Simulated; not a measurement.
# CoO6Ba2Ca, r2SCAN: a self-consistent calculation at fixed positions

Program: an electronic-structure code (development build), plane waves with its own PAW datasets. The cell is a known structure type with other elements put in, then strained and with its atoms displaced. It was generated, and needn't be a real material.

## Input

Lengths are in Å, energies in eV and positions fractional. Keys for the starting density, mixing and convergence are left out.

```yaml
crystal:
  lattice:
    - [0.023027, 4.032933, 4.052018]
    - [4.022043, -0.051297, 4.126342]
    - [3.98296, 4.068174, -0.012214]
  atoms:
    - { symbol: Co, position: [0.476623, 0.50713, 0.505277] }
    - { symbol: O, position: [0.743539, 0.256418, 0.235295] }
    - { symbol: O, position: [0.250501, 0.73868, 0.276896] }
    - { symbol: O, position: [0.236077, 0.734453, 0.742428] }
    - { symbol: O, position: [0.748638, 0.246439, 0.739065] }
    - { symbol: O, position: [0.282194, 0.275473, 0.687039] }
    - { symbol: O, position: [0.727985, 0.755931, 0.271003] }
    - { symbol: Ba, position: [0.270338, 0.198876, 0.267699] }
    - { symbol: Ba, position: [0.756139, 0.783718, 0.7493] }
    - { symbol: Ca, position: [0.975299, 0.026607, 0.978439] }
kpoints:
  mp_grid: { grid: [4, 4, 4], shift: [0.0, 0.5, 0.5] }
magnetization:
  spin_polarized: false
scf:
  occupations: { method: fermi_dirac }
  lower_state_search: "off"
hamiltonian:
  pseudopotentials: { kind: paw }
  xc: r2scan
basis:
  ecutwfc: 500
```

## Result

- Free energy: -22296.8408 eV per cell, -2229.6841 eV per atom (its zero depends on the PAW datasets)
- Energy extrapolated to zero smearing: -22296.6191 eV per cell
- Valence electrons: 83
- k-points at the start of the run: 32
- Spin: not polarised

Electrons near each atom are the smooth valence density's integral over a sphere (radii in Å: Co 1.39, O 0.95, Ba 1.40, Ca 1.40). The spheres may overlap, only waves up to 11 Å⁻¹ are summed, and the values aren't ionic charges.

| Atom | Electrons |
|---|---|
| Co 1 | 17.72 |
| O 2 | 5.63 |
| O 3 | 5.60 |
| O 4 | 5.65 |
| O 5 | 5.68 |
| O 6 | 5.66 |
| O 7 | 5.60 |
| Ba 8 | 7.42 |
| Ba 9 | 7.41 |
| Ca 10 | 9.57 |

Long-wave Fourier components of the smooth valence density, as its integral over the cell times exp(-iG·r), in electrons:

| h k l | d, Å | Re | Im |
|---|---|---|---|
| 0 1 0 | 4.743 | -5.47 | -0.42 |
| 0 0 1 | 4.682 | -11.5 | 1.22 |
| 1 1 1 | 4.665 | -10.4 | 0.05 |
| 1 0 0 | 4.630 | -9.04 | -0.71 |
| 1 1 0 | 4.094 | 21.2 | 4.44 |
| 1 0 1 | 4.075 | 20.4 | 7.97 |
| 0 1 1 | 3.991 | 20.7 | -2.04 |
| 0 1 -1 | 2.919 | 15.5 | -0.44 |
| 1 2 1 | 2.880 | 14.8 | -0.50 |
| 2 1 1 | 2.858 | 14.3 | 5.29 |
| 1 -1 0 | 2.857 | 14.1 | 3.89 |
| 1 1 2 | 2.846 | 14.6 | 0.52 |
| 1 0 -1 | 2.836 | 15.5 | 3.87 |
| 1 2 0 | 2.488 | -7.83 | -2.28 |

This state isn't known to be the ground state.
